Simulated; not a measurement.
# K2OsBr6, PBE: a self-consistent calculation at fixed positions

Program: an electronic-structure code (development build), plane waves with its own PAW datasets. The cell is a slab in vacuum. It was generated, and needn't be a real material.

## Input

Lengths are in Å, energies in eV and positions fractional. Keys for the starting density, mixing and convergence are left out.

```yaml
crystal:
  lattice:
    - [7.384222, 0.0, 0.0]
    - [0.075939, -10.379992, 0.0]
    - [0.0, 0.0, 15.466734]
  atoms:
    - { symbol: K, position: [0.868399, 0.369289, 0.188182] }
    - { symbol: K, position: [0.855167, 0.872193, 0.176937] }
    - { symbol: Os, position: [0.384942, 0.620805, 0.177098] }
    - { symbol: Br, position: [0.369298, 0.368036, 0.182151] }
    - { symbol: Br, position: [0.120506, 0.103906, 0.057501] }
    - { symbol: Br, position: [0.369451, 0.876849, 0.190829] }
    - { symbol: Br, position: [0.123748, 0.622148, 0.059794] }
    - { symbol: Br, position: [0.654026, 0.611695, 0.078222] }
    - { symbol: Br, position: [0.63308, 0.120476, 0.068417] }
kpoints:
  mp_grid: { grid: [3, 2, 1], shift: [0.5, 0.0, 0.0] }
magnetization:
  spin_polarized: false
scf:
  occupations: { method: fermi_dirac }
  lower_state_search: "off"
hamiltonian:
  pseudopotentials: { kind: paw }
  xc: pbe
basis:
  ecutwfc: 420
```

## Result

- Free energy: -31161.8032 eV per cell, -3462.4226 eV per atom (its zero depends on the PAW datasets)
- Energy extrapolated to zero smearing: -31161.6164 eV per cell
- Valence electrons: 76
- k-points at the start of the run: 4
- Spin: not polarised

Electrons near each atom are the smooth valence density's integral over a sphere (radii in Å: K 1.40, Os 1.40, Br 1.40). The spheres may overlap, only waves up to 11 Å⁻¹ are summed, and the values aren't ionic charges.

| Atom | Electrons |
|---|---|
| K 1 | 7.77 |
| K 2 | 7.78 |
| Os 3 | 14.36 |
| Br 4 | 5.98 |
| Br 5 | 5.87 |
| Br 6 | 5.96 |
| Br 7 | 5.95 |
| Br 8 | 6.02 |
| Br 9 | 5.89 |

Long-wave Fourier components of the smooth valence density, as its integral over the cell times exp(-iG·r), in electrons:

| h k l | d, Å | Re | Im |
|---|---|---|---|
| 0 0 1 | 15.467 | 44.5 | -53.0 |
| 0 1 0 | 10.380 | -10.1 | 10.1 |
| 0 1 1 | 8.619 | 5.15 | 14.0 |
| 0 1 -1 | 8.619 | -12.9 | -5.03 |
| 0 0 2 | 7.733 | -11.0 | -50.4 |
| 1 0 0 | 7.384 | -8.02 | -5.71 |
| 1 0 1 | 6.664 | -7.04 | 6.21 |
| 1 0 -1 | 6.664 | 2.38 | -10.3 |
| 0 1 2 | 6.202 | 14.8 | 2.15 |
| 0 1 -2 | 6.202 | -1.07 | -13.3 |
| 1 1 0 | 6.038 | 13.2 | -0.42 |
| 1 -1 0 | 5.996 | 0.96 | 12.5 |
| 1 1 1 | 5.624 | 4.95 | -10.6 |
| 1 1 -1 | 5.624 | 6.91 | 12.0 |

This state isn't known to be the ground state.
